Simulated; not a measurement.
# GdInAu2, r2SCAN: a self-consistent calculation at fixed positions

Program: an electronic-structure code (development build), plane waves with its own PAW datasets. The cell is a known structure type with other elements put in, at an estimated volume. It was generated, and needn't be a real material.

## Input

Lengths are in Å, energies in eV and positions fractional. Keys for the starting density, mixing and convergence are left out.

```yaml
crystal:
  lattice:
    - [0.0, 3.521239, 3.521239]
    - [3.521239, 0.0, 3.521239]
    - [3.521239, 3.521239, 0.0]
  atoms:
    - { symbol: Gd, position: [0.5, 0.5, 0.5] }
    - { symbol: In, position: [0.0, 0.0, 0.0] }
    - { symbol: Au, position: [0.25, 0.25, 0.25] }
    - { symbol: Au, position: [0.75, 0.75, 0.75] }
kpoints:
  mp_grid: { grid: [5, 5, 5], shift: [0.0, 0.0, 0.0] }
magnetization:
  spin_polarized: false
scf:
  occupations: { method: fermi_dirac, width: 0.0633 }
  lower_state_search: standard
hamiltonian:
  pseudopotentials: { kind: paw }
  xc: r2scan
basis:
  ecutwfc: 500
```

## Result

- Free energy: -41280.0578 eV per cell, -10320.0145 eV per atom (its zero depends on the PAW datasets)
- Energy extrapolated to zero smearing: -41280.0274 eV per cell
- Valence electrons: 69
- k-points at the start of the run: 63 (the crystal's symmetry wasn't imposed)
- Spin: not polarised

Electrons near each atom are the smooth valence density's integral over a sphere (radii in Å: Gd 1.40, In 1.40, Au 1.40). The spheres may overlap, only waves up to 11 Å⁻¹ are summed, and the values aren't ionic charges.

| Atom | Electrons |
|---|---|
| Gd 1 | 15.87 |
| In 2 | 11.41 |
| Au 3 | 17.89 |
| Au 4 | 17.89 |

Long-wave Fourier components of the smooth valence density, as its integral over the cell times exp(-iG·r), in electrons:

| h k l | d, Å | Re | Im |
|---|---|---|---|
| 0 0 1 | 4.066 | -3.60 | 0.00 |
| 0 1 0 | 4.066 | -3.60 | 0.00 |
| 1 0 0 | 4.066 | -3.60 | 0.00 |
| 1 1 1 | 4.066 | -3.60 | 0.00 |
| 0 1 1 | 3.521 | -6.17 | 0.00 |
| 1 0 1 | 3.521 | -6.17 | 0.00 |
| 1 1 0 | 3.521 | -6.17 | 0.00 |
| 0 1 -1 | 2.490 | 34.4 | 0.00 |
| 1 0 -1 | 2.490 | 34.4 | 0.00 |
| 1 1 2 | 2.490 | 34.4 | 0.00 |
| 1 -1 0 | 2.490 | 34.4 | 0.00 |
| 1 2 1 | 2.490 | 34.4 | 0.00 |
| 2 1 1 | 2.490 | 34.4 | 0.00 |
| 0 1 2 | 2.123 | -2.10 | 0.00 |

This state isn't known to be the ground state.
